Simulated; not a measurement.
# Ag4As4Se8, a composed functional: a self-consistent calculation at fixed positions

Program: an electronic-structure code (development build), plane waves with its own PAW datasets. The cell is a slab in vacuum. It was generated, and needn't be a real material.

## Input

Lengths are in Å, energies in eV and positions fractional. Keys for the starting density, mixing and convergence are left out.

```yaml
crystal:
  lattice:
    - [13.392982, 0.0, 0.0]
    - [1.099992, -6.516761, 0.0]
    - [0.0, 0.0, 20.5536449]
  atoms:
    - { symbol: Ag, position: [0.74797, 0.119346, 0.52748313] }
    - { symbol: Ag, position: [0.243383, 0.136508, 0.52390199] }
    - { symbol: Ag, position: [0.493024, 0.046089, 0.42095588] }
    - { symbol: Ag, position: [0.002498, 0.04085, 0.41720424] }
    - { symbol: As, position: [0.371458, 0.578476, 0.46229569] }
    - { symbol: As, position: [0.875654, 0.596159, 0.48030677] }
    - { symbol: As, position: [0.626444, 0.685067, 0.58644805] }
    - { symbol: As, position: [0.128668, 0.659392, 0.56410135] }
    - { symbol: Se, position: [0.308741, 0.470065, 0.57244906] }
    - { symbol: Se, position: [0.80978, 0.30333, 0.42008124] }
    - { symbol: Se, position: [0.705004, 0.808709, 0.48811412] }
    - { symbol: Se, position: [0.202997, 0.734836, 0.41355195] }
    - { symbol: Se, position: [0.595668, 0.380505, 0.53788622] }
    - { symbol: Se, position: [0.091783, 0.292367, 0.46567881] }
    - { symbol: Se, position: [0.415253, 0.910563, 0.51526833] }
    - { symbol: Se, position: [0.919577, 0.984276, 0.57983419] }
kpoints:
  mp_grid: { grid: [2, 3, 1], shift: [0.0, 0.5, 0.0] }
magnetization:
  spin_polarized: false
scf:
  occupations: { method: fermi_dirac }
  lower_state_search: "off"
hamiltonian:
  pseudopotentials: { kind: paw }
  xc: { exchange: { rpw86: 0.1, pbe: 0.9 }, correlation: lyp }
efield:
  axis: 3
  dipole_correction: true
  amplitude: -0.264
basis:
  ecutwfc: 420
```

## Result

- Free energy: -93579.4316 eV per cell, -5848.7145 eV per atom (its zero depends on the PAW datasets)
- Energy extrapolated to zero smearing: -93579.1922 eV per cell
- Valence electrons: 264
- k-points at the start of the run: 4
- Spin: not polarised

Electrons near each atom are the smooth valence density's integral over a sphere (radii in Å: Ag 1.40, As 1.40, Se 1.40). The spheres may overlap, only waves up to 11 Å⁻¹ are summed, and the values aren't ionic charges.

| Atom | Electrons |
|---|---|
| Ag 1 | 18.22 |
| Ag 2 | 18.08 |
| Ag 3 | 17.88 |
| Ag 4 | 17.90 |
| As 5 | 13.75 |
| As 6 | 13.67 |
| As 7 | 13.80 |
| As 8 | 13.51 |
| Se 9 | 14.91 |
| Se 10 | 14.80 |
| Se 11 | 15.10 |
| Se 12 | 14.75 |
| Se 13 | 15.02 |
| Se 14 | 14.93 |
| Se 15 | 14.97 |
| Se 16 | 14.74 |

Long-wave Fourier components of the smooth valence density, as its integral over the cell times exp(-iG·r), in electrons:

| h k l | d, Å | Re | Im |
|---|---|---|---|
| 0 0 1 | 20.554 | -243 | -4.42 |
| 1 0 0 | 13.206 | 1.62 | -1.52 |
| 1 0 1 | 11.110 | -3.28 | -7.28 |
| 1 0 -1 | 11.110 | 3.57 | 9.34 |
| 0 0 2 | 10.277 | 188 | 6.41 |
| 1 0 2 | 8.110 | 0.47 | 15.0 |
| 1 0 -2 | 8.110 | -9.95 | -14.2 |
| 0 0 3 | 6.851 | -115 | -4.52 |
| 2 0 0 | 6.603 | -21.3 | 1.14 |
| 0 1 0 | 6.517 | 18.4 | 0.42 |
| 2 0 1 | 6.287 | 28.5 | -11.8 |
| 2 0 -1 | 6.287 | 15.4 | 8.57 |
| 1 1 0 | 6.273 | 18.0 | 2.17 |
| 0 1 1 | 6.212 | -24.2 | -9.84 |

This state isn't known to be the ground state.
